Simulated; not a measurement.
# Ba2Hg2Ge2Se8, a composed functional: a self-consistent calculation at fixed positions

Program: an electronic-structure code (development build), plane waves with its own PAW datasets. The cell is strained, with displaced atoms. It was generated, and needn't be a real material.

## Input

Lengths are in Å, energies in eV and positions fractional. Keys for the starting density, mixing and convergence are left out.

```yaml
crystal:
  lattice:
    - [-11.176612, -0.259158, -0.032799]
    - [-0.117283, -5.424999, 3.197007]
    - [0.136763, 5.517569, 3.349793]
  atoms:
    - { symbol: Ba, position: [0.006684, 0.034481, 0.997403] }
    - { symbol: Ba, position: [0.50068, 0.984503, 0.998229] }
    - { symbol: Hg, position: [0.761575, 0.60342, 0.283851] }
    - { symbol: Hg, position: [0.246658, 0.289816, 0.622909] }
    - { symbol: Ge, position: [0.73507, 0.270246, 0.709914] }
    - { symbol: Ge, position: [0.232992, 0.678603, 0.268283] }
    - { symbol: Se, position: [0.415552, 0.933217, 0.482809] }
    - { symbol: Se, position: [0.584217, 0.46328, 0.944814] }
    - { symbol: Se, position: [0.087123, 0.927955, 0.466568] }
    - { symbol: Se, position: [0.905183, 0.484365, 0.937162] }
    - { symbol: Se, position: [0.756091, 0.877955, 0.680112] }
    - { symbol: Se, position: [0.248547, 0.682524, 0.893612] }
    - { symbol: Se, position: [0.761516, 0.204013, 0.303356] }
    - { symbol: Se, position: [0.251914, 0.289165, 0.177186] }
kpoints:
  mp_grid: { grid: [2, 3, 3], shift: [0.5, 0.5, 0.5] }
magnetization:
  spin_polarized: false
scf:
  occupations: { method: gaussian, width: 0.1149 }
  lower_state_search: "off"
hamiltonian:
  pseudopotentials: { kind: paw }
  xc: { exchange: rpw86, correlation: none }
basis:
  ecutwfc: 420
```

## Result

- Free energy: -91599.3828 eV per cell, -6542.8131 eV per atom (its zero depends on the PAW datasets)
- Energy extrapolated to zero smearing: -91599.3828 eV per cell
- Valence electrons: 216
- k-points at the start of the run: 9
- Spin: not polarised

Electrons near each atom are the smooth valence density's integral over a sphere (radii in Å: Ba 1.40, Hg 1.40, Ge 1.40, Se 1.40). The spheres may overlap, only waves up to 11 Å⁻¹ are summed, and the values aren't ionic charges.

| Atom | Electrons |
|---|---|
| Ba 1 | 7.35 |
| Ba 2 | 7.33 |
| Hg 3 | 18.80 |
| Hg 4 | 18.73 |
| Ge 5 | 13.20 |
| Ge 6 | 13.27 |
| Se 7 | 15.00 |
| Se 8 | 15.18 |
| Se 9 | 15.18 |
| Se 10 | 15.11 |
| Se 11 | 15.26 |
| Se 12 | 15.31 |
| Se 13 | 15.09 |
| Se 14 | 15.17 |

Long-wave Fourier components of the smooth valence density, as its integral over the cell times exp(-iG·r), in electrons:

| h k l | d, Å | Re | Im |
|---|---|---|---|
| 1 0 0 | 11.168 | 2.93 | 0.22 |
| 0 0 1 | 5.686 | -1.29 | -3.61 |
| 2 0 0 | 5.584 | -74.9 | 0.15 |
| 0 1 0 | 5.547 | -8.31 | -5.34 |
| 0 1 -1 | 5.465 | -48.3 | -6.12 |
| 1 0 -1 | 5.126 | 4.97 | 11.3 |
| 1 0 1 | 5.010 | -7.40 | 2.61 |
| 1 1 0 | 5.007 | 6.28 | -7.87 |
| 1 1 -1 | 5.001 | 21.8 | 0.30 |
| 1 -1 0 | 4.930 | -8.21 | -12.2 |
| 1 -1 1 | 4.822 | -19.9 | 1.79 |
| 2 0 -1 | 4.042 | 19.0 | -10.9 |
| 2 1 -1 | 3.999 | -5.64 | 5.60 |
| 2 1 0 | 3.974 | 26.0 | 12.7 |

This state isn't known to be the ground state.
